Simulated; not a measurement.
# N2U2Br2, PBEsol: a self-consistent calculation at fixed positions

Program: an electronic-structure code (development build), plane waves with its own PAW datasets. The cell matches entry 1537497 of the Crystallography Open Database, at 1.043 times its volume per atom.

## Input

Lengths are in Å, energies in eV and positions fractional. Keys for the starting density, mixing and convergence are left out.

```yaml
crystal:
  lattice:
    - [3.99971, 0.0, 0.0]
    - [0.0, 3.99971, 0.0]
    - [0.0, 0.0, 8.062296]
  atoms:
    - { symbol: "N", position: [0.0, 0.0, 0.0] }
    - { symbol: "N", position: [0.5, 0.5, 0.0] }
    - { symbol: U, position: [0.0, 0.5, 0.144] }
    - { symbol: U, position: [0.5, 0.0, 0.856] }
    - { symbol: Br, position: [0.0, 0.5, 0.65] }
    - { symbol: Br, position: [0.5, 0.0, 0.35] }
kpoints:
  mp_grid: { grid: [5, 5, 3], shift: [0.0, 0.0, 0.0] }
magnetization:
  spin_polarized: false
scf:
  occupations: { method: gaussian, width: 0.0565 }
  lower_state_search: "off"
hamiltonian:
  pseudopotentials: { kind: paw }
  xc: pbesol
basis:
  ecutwfc: 420
```

## Result

- Free energy: -34049.5193 eV per cell, -5674.9199 eV per atom (its zero depends on the PAW datasets)
- Energy extrapolated to zero smearing: -34049.4949 eV per cell
- Valence electrons: 52
- k-points at the start of the run: 12
- Spin: not polarised

Electrons near each atom are the smooth valence density's integral over a sphere (radii in Å: N 1.02, U 1.40, Br 1.40). The spheres may overlap, only waves up to 11 Å⁻¹ are summed, and the values aren't ionic charges.

| Atom | Electrons |
|---|---|
| N 1 | 4.93 |
| N 2 | 4.93 |
| U 3 | 10.97 |
| U 4 | 10.97 |
| Br 5 | 6.05 |
| Br 6 | 6.05 |

Long-wave Fourier components of the smooth valence density, as the integral over the cell of the density times exp(-iG·r), in electrons:

| h k l | d, Å | Re | Im |
|---|---|---|---|
| 0 0 1 | 8.062 | 17.2 | 0.00 |
| 0 0 2 | 4.031 | 2.06 | 0.00 |
| 0 1 1 | 3.583 | 0.00 | 4.86 |
| 0 1 -1 | 3.583 | 0.00 | -4.86 |
| 1 0 1 | 3.583 | 0.00 | -4.86 |
| 1 0 -1 | 3.583 | 0.00 | 4.86 |
| 0 1 2 | 2.839 | 0.00 | 14.7 |
| 0 1 -2 | 2.839 | 0.00 | -14.7 |
| 1 0 2 | 2.839 | 0.00 | -14.7 |
| 1 0 -2 | 2.839 | 0.00 | 14.7 |
| 1 1 0 | 2.828 | -8.24 | 0.00 |
| 1 -1 0 | 2.828 | -8.24 | 0.00 |
| 0 0 3 | 2.687 | 2.17 | 0.00 |
| 1 1 1 | 2.669 | 3.31 | 0.00 |

This state isn't known to be the ground state.
